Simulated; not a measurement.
# Sc8Ag16, LDA: a self-consistent calculation at fixed positions

Program: an electronic-structure code (development build), plane waves with its own PAW datasets. The cell is a crystal's, with a point defect. It was generated, and needn't be a real material.

## Input

Lengths are in Å, energies in eV and positions fractional. Keys for the starting density, mixing and convergence are left out.

```yaml
crystal:
  lattice:
    - [-3.870407, 3.869109, 7.696917]
    - [3.8407, -3.821763, 7.658391]
    - [3.82708, 3.816963, 0.00441]
  atoms:
    - { symbol: Sc, position: [0.308021, 0.315836, 0.248274] }
    - { symbol: Ag, position: [0.325727, 0.811224, 0.750321] }
    - { symbol: Ag, position: [0.819723, 0.313608, 0.769127] }
    - { symbol: Ag, position: [0.809257, 0.813832, 0.275264] }
    - { symbol: Ag, position: [0.08124, 0.299003, 0.014067] }
    - { symbol: Ag, position: [0.081855, 0.810149, 0.493961] }
    - { symbol: Ag, position: [0.564287, 0.301713, 0.507491] }
    - { symbol: Ag, position: [0.574891, 0.81183, 0.018306] }
    - { symbol: Ag, position: [0.326065, 0.305501, 0.766684] }
    - { symbol: Ag, position: [0.322942, 0.796541, 0.249315] }
    - { symbol: Ag, position: [0.82389, 0.30958, 0.24166] }
    - { symbol: Ag, position: [0.813364, 0.797421, 0.75204] }
    - { symbol: Ag, position: [0.309746, 0.067337, 0.002684] }
    - { symbol: Ag, position: [0.316741, 0.556977, 0.511477] }
    - { symbol: Ag, position: [0.824027, 0.058414, 0.497963] }
    - { symbol: Ag, position: [0.82184, 0.566651, 0.012138] }
    - { symbol: Sc, position: [0.98717, 0.011103, 0.008123] }
    - { symbol: Sc, position: [0.006482, 0.495179, 0.489573] }
    - { symbol: Sc, position: [0.502193, 0.001824, 0.513706] }
    - { symbol: Sc, position: [0.485019, 0.499242, 0.961994] }
    - { symbol: Sc, position: [0.124167, 0.142114, 0.537578] }
    - { symbol: Sc, position: [0.133334, 0.623212, 0.007485] }
    - { symbol: Ag, position: [0.629942, 0.123602, 0.993186] }
    - { symbol: Sc, position: [0.632443, 0.627965, 0.503976] }
kpoints:
  mp_grid: { grid: [2, 2, 4], shift: [0.5, 0.0, 0.5] }
magnetization:
  spin_polarized: false
scf:
  occupations: { method: cold, width: 0.0783 }
  lower_state_search: "off"
hamiltonian:
  pseudopotentials: { kind: paw }
  xc: lda
basis:
  ecutwfc: 420
```

## Result

- Free energy: -136044.5716 eV per cell, -5668.5238 eV per atom (its zero depends on the PAW datasets)
- Energy extrapolated to zero smearing: -136044.5726 eV per cell
- Valence electrons: 392
- k-points at the start of the run: 8
- Spin: not polarised

Electrons near each atom are the smooth valence density's integral over a sphere (radii in Å: Sc 1.40, Ag 1.40). The spheres may overlap, only waves up to 11 Å⁻¹ are summed, and the values aren't ionic charges.

| Atom | Electrons |
|---|---|
| Sc 1 | 9.88 |
| Ag 2 | 18.26 |
| Ag 3 | 18.24 |
| Ag 4 | 18.29 |
| Ag 5 | 18.39 |
| Ag 6 | 18.24 |
| Ag 7 | 18.22 |
| Ag 8 | 18.26 |
| Ag 9 | 18.38 |
| Ag 10 | 18.27 |
| Ag 11 | 18.25 |
| Ag 12 | 18.28 |
| Ag 13 | 18.32 |
| Ag 14 | 18.33 |
| Ag 15 | 18.21 |
| Ag 16 | 18.29 |
| Sc 17 | 9.36 |
| Sc 18 | 9.43 |
| Sc 19 | 9.37 |
| Sc 20 | 9.44 |
| Sc 21 | 9.44 |
| Sc 22 | 9.42 |
| Ag 23 | 17.96 |
| Sc 24 | 9.37 |

Long-wave Fourier components of the smooth valence density, as its integral over the cell times exp(-iG·r), in electrons:

| h k l | d, Å | Re | Im |
|---|---|---|---|
| 1 0 0 | 8.913 | -3.29 | 10.4 |
| 0 1 0 | 8.854 | 7.53 | -0.23 |
| 1 1 0 | 7.678 | 0.49 | 2.67 |
| 1 -1 0 | 5.445 | -11.3 | 8.10 |
| 0 0 1 | 5.405 | 9.90 | 8.23 |
| 2 1 0 | 4.645 | -9.96 | -17.1 |
| 1 0 -1 | 4.624 | -12.9 | 13.9 |
| 0 1 1 | 4.620 | 14.3 | -14.3 |
| 1 2 0 | 4.620 | 0.21 | 0.72 |
| 1 0 1 | 4.619 | 3.22 | -4.99 |
| 0 1 -1 | 4.607 | -6.09 | -8.71 |
| 2 0 0 | 4.457 | -50.2 | 47.9 |
| 0 2 0 | 4.427 | -60.2 | 32.7 |
| 1 1 1 | 4.423 | -60.2 | -48.1 |

This state isn't known to be the ground state.
